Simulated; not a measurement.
# Si2Se2Zr2, a composed functional: a self-consistent calculation at fixed positions

Program: an electronic-structure code (development build), plane waves with its own PAW datasets. The cell is a known structure type with other elements put in, at an estimated volume. It was generated, and needn't be a real material.

## Input

Lengths are in Å, energies in eV and positions fractional. Keys for the starting density, mixing and convergence are left out.

```yaml
crystal:
  lattice:
    - [3.557464, 0.0, 0.0]
    - [0.0, 3.557464, 0.0]
    - [0.0, 0.0, 8.189298]
  atoms:
    - { symbol: Si, position: [0.0, 0.0, 0.0] }
    - { symbol: Si, position: [0.5, 0.5, 0.0] }
    - { symbol: Se, position: [0.0, 0.5, 0.636] }
    - { symbol: Se, position: [0.5, 0.0, 0.364] }
    - { symbol: Zr, position: [0.0, 0.5, 0.225] }
    - { symbol: Zr, position: [0.5, 0.0, 0.775] }
kpoints:
  mp_grid: { grid: [5, 5, 3], shift: [0.0, 0.0, 0.5] }
magnetization:
  spin_polarized: false
scf:
  occupations: { method: fermi_dirac, width: 0.0586 }
  lower_state_search: "off"
hamiltonian:
  pseudopotentials: { kind: paw }
  xc: { exchange: { rpbe: 0.74, slater: 0.26 }, correlation: lda }
basis:
  ecutwfc: 420
```

## Result

- Free energy: -20634.2544 eV per cell, -3439.0424 eV per atom (its zero depends on the PAW datasets)
- Energy extrapolated to zero smearing: -20634.2410 eV per cell
- Valence electrons: 64
- k-points at the start of the run: 12
- Spin: not polarised

Electrons near each atom are the smooth valence density's integral over a sphere (radii in Å: Si 1.40, Se 1.40, Zr 1.40). The spheres may overlap, only waves up to 11 Å⁻¹ are summed, and the values aren't ionic charges.

| Atom | Electrons |
|---|---|
| Si 1 | 4.01 |
| Si 2 | 4.01 |
| Se 3 | 15.19 |
| Se 4 | 15.19 |
| Zr 5 | 10.38 |
| Zr 6 | 10.38 |

Long-wave Fourier components of the smooth valence density, as its integral over the cell times exp(-iG·r), in electrons:

| h k l | d, Å | Re | Im |
|---|---|---|---|
| 0 0 1 | 8.189 | -9.59 | 0.00 |
| 0 0 2 | 4.095 | -14.5 | 0.00 |
| 0 1 1 | 3.263 | 0.00 | -4.45 |
| 0 1 -1 | 3.263 | 0.00 | 4.45 |
| 1 0 1 | 3.263 | 0.00 | 4.45 |
| 1 0 -1 | 3.263 | 0.00 | -4.45 |
| 0 0 3 | 2.730 | 13.8 | 0.00 |
| 0 1 2 | 2.686 | 0.00 | 23.4 |
| 0 1 -2 | 2.686 | 0.00 | -23.4 |
| 1 0 2 | 2.686 | 0.00 | -23.4 |
| 1 0 -2 | 2.686 | 0.00 | 23.4 |
| 1 1 0 | 2.515 | -27.4 | 0.00 |
| 1 -1 0 | 2.515 | -27.4 | 0.00 |
| 1 1 1 | 2.405 | 11.7 | 0.00 |

This state isn't known to be the ground state.
